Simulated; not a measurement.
# Ag2F2Cd3La3, r2SCAN: a self-consistent calculation at fixed positions

Program: an electronic-structure code (development build), plane waves with its own PAW datasets. The cell is a stack of two films. It was generated, and needn't be a real material.

## Input

Lengths are in Å, energies in eV and positions fractional. Keys for the starting density, mixing and convergence are left out.

```yaml
crystal:
  lattice:
    - [5.351657, 0.001042, -0.008422]
    - [0.000737, 3.779845, -0.006025]
    - [-0.021111, -0.021359, 13.404054]
  atoms:
    - { symbol: Ag, position: [0.93129, 0.927295, 0.05868] }
    - { symbol: Ag, position: [0.4372, 0.449058, 0.176413] }
    - { symbol: F, position: [0.429662, 0.929819, 0.061743] }
    - { symbol: F, position: [0.920942, 0.43315, 0.173862] }
    - { symbol: Cd, position: [0.09152, 0.509507, 0.383162] }
    - { symbol: Cd, position: [0.614539, 0.527276, 0.61176] }
    - { symbol: Cd, position: [0.097017, 0.525114, 0.857228] }
    - { symbol: La, position: [0.610148, 0.027024, 0.378571] }
    - { symbol: La, position: [0.117362, 0.030703, 0.618521] }
    - { symbol: La, position: [0.594482, 0.006933, 0.845714] }
kpoints:
  mp_grid: { grid: [4, 5, 2], shift: [0.5, 0.0, 0.5] }
magnetization:
  spin_polarized: false
scf:
  occupations: { method: fermi_dirac }
  lower_state_search: "off"
hamiltonian:
  pseudopotentials: { kind: paw }
  xc: r2scan
basis:
  ecutwfc: 500
```

## Result

- Free energy: -60426.0036 eV per cell, -6042.6004 eV per atom (its zero depends on the PAW datasets)
- Energy extrapolated to zero smearing: -60425.8848 eV per cell
- Valence electrons: 145
- k-points at the start of the run: 20
- Spin: not polarised

Electrons near each atom are the smooth valence density's integral over a sphere (radii in Å: Ag 1.40, F 0.96, Cd 1.40, La 1.40). The spheres may overlap, only waves up to 11 Å⁻¹ are summed, and the values aren't ionic charges.

| Atom | Electrons |
|---|---|
| Ag 1 | 17.78 |
| Ag 2 | 17.81 |
| F 3 | 6.65 |
| F 4 | 6.63 |
| Cd 5 | 18.74 |
| Cd 6 | 18.79 |
| Cd 7 | 18.75 |
| La 8 | 8.13 |
| La 9 | 8.15 |
| La 10 | 8.12 |

Long-wave Fourier components of the smooth valence density, as its integral over the cell times exp(-iG·r), in electrons:

| h k l | d, Å | Re | Im |
|---|---|---|---|
| 0 0 1 | 13.404 | 8.78 | -8.92 |
| 0 0 2 | 6.702 | 2.17 | -9.79 |
| 1 0 0 | 5.352 | 8.93 | -3.17 |
| 1 0 -1 | 4.976 | 13.2 | -3.70 |
| 1 0 1 | 4.965 | 4.73 | -2.12 |
| 0 0 3 | 4.468 | -6.88 | -6.35 |
| 1 0 -2 | 4.188 | -7.08 | -19.4 |
| 1 0 2 | 4.176 | 27.1 | 31.9 |
| 0 1 0 | 3.780 | -30.5 | 5.72 |
| 0 1 -1 | 3.641 | 22.9 | 1.86 |
| 0 1 1 | 3.635 | 11.6 | 8.58 |
| 1 0 -3 | 3.435 | 8.70 | 26.6 |
| 1 0 3 | 3.425 | 2.11 | -8.22 |
| 0 0 4 | 3.351 | -57.5 | -12.3 |

This state isn't known to be the ground state.
